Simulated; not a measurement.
# Zn2O2, PBE: a self-consistent calculation at fixed positions

Program: an electronic-structure code (development build), plane waves with its own PAW datasets. The cell is strained, with displaced atoms. It was generated, and needn't be a real material.

## Input

Lengths are in Å, energies in eV and positions fractional. Keys for the starting density, mixing and convergence are left out.

```yaml
crystal:
  lattice:
    - [1.643424, 2.880712, -0.003422]
    - [-1.67404, 2.898388, -0.060643]
    - [0.091637, -0.059235, 5.415656]
  atoms:
    - { symbol: Zn, position: [0.370778, 0.337373, 0.002793] }
    - { symbol: Zn, position: [0.731924, 0.602515, 0.493816] }
    - { symbol: O, position: [0.285654, 0.408001, 0.378658] }
    - { symbol: O, position: [0.59233, 0.704471, 0.869406] }
kpoints:
  mp_grid: { grid: [6, 6, 4], shift: [0.5, 0.0, 0.0] }
magnetization:
  spin_polarized: false
scf:
  occupations: { method: fermi_dirac }
  lower_state_search: "off"
hamiltonian:
  pseudopotentials: { kind: paw }
  xc: pbe
basis:
  ecutwfc: 420
```

## Result

- Free energy: -7772.9533 eV per cell, -1943.2383 eV per atom (its zero depends on the PAW datasets)
- Energy extrapolated to zero smearing: -7772.9533 eV per cell
- Valence electrons: 36
- k-points at the start of the run: 72
- Spin: not polarised

Electrons near each atom are the smooth valence density's integral over a sphere (radii in Å: Zn 1.40, O 0.95). The spheres may overlap, only waves up to 11 Å⁻¹ are summed, and the values aren't ionic charges.

| Atom | Electrons |
|---|---|
| Zn 1 | 11.61 |
| Zn 2 | 11.97 |
| O 3 | 5.73 |
| O 4 | 5.65 |

Long-wave Fourier components of the smooth valence density, as its integral over the cell times exp(-iG·r), in electrons:

| h k l | d, Å | Re | Im |
|---|---|---|---|
| 0 0 1 | 5.412 | -0.21 | -0.35 |
| 1 1 0 | 2.889 | -9.12 | 0.78 |
| 0 1 0 | 2.889 | -15.8 | -0.24 |
| 1 0 0 | 2.864 | -11.2 | 0.29 |
| 0 0 2 | 2.706 | 15.7 | 8.74 |
| 0 1 -1 | 2.592 | 8.09 | -8.81 |
| 1 1 -1 | 2.572 | -3.18 | 8.42 |
| 1 0 1 | 2.551 | -10.1 | -10.5 |
| 1 1 1 | 2.526 | 7.28 | 8.96 |
| 1 0 -1 | 2.512 | -1.94 | -7.15 |
| 0 1 1 | 2.506 | -0.45 | -5.14 |
| 0 1 -2 | 2.016 | -6.91 | 1.70 |
| 1 1 -2 | 1.997 | -5.62 | 3.10 |
| 1 0 2 | 1.985 | -4.40 | -1.53 |

This state isn't known to be the ground state.
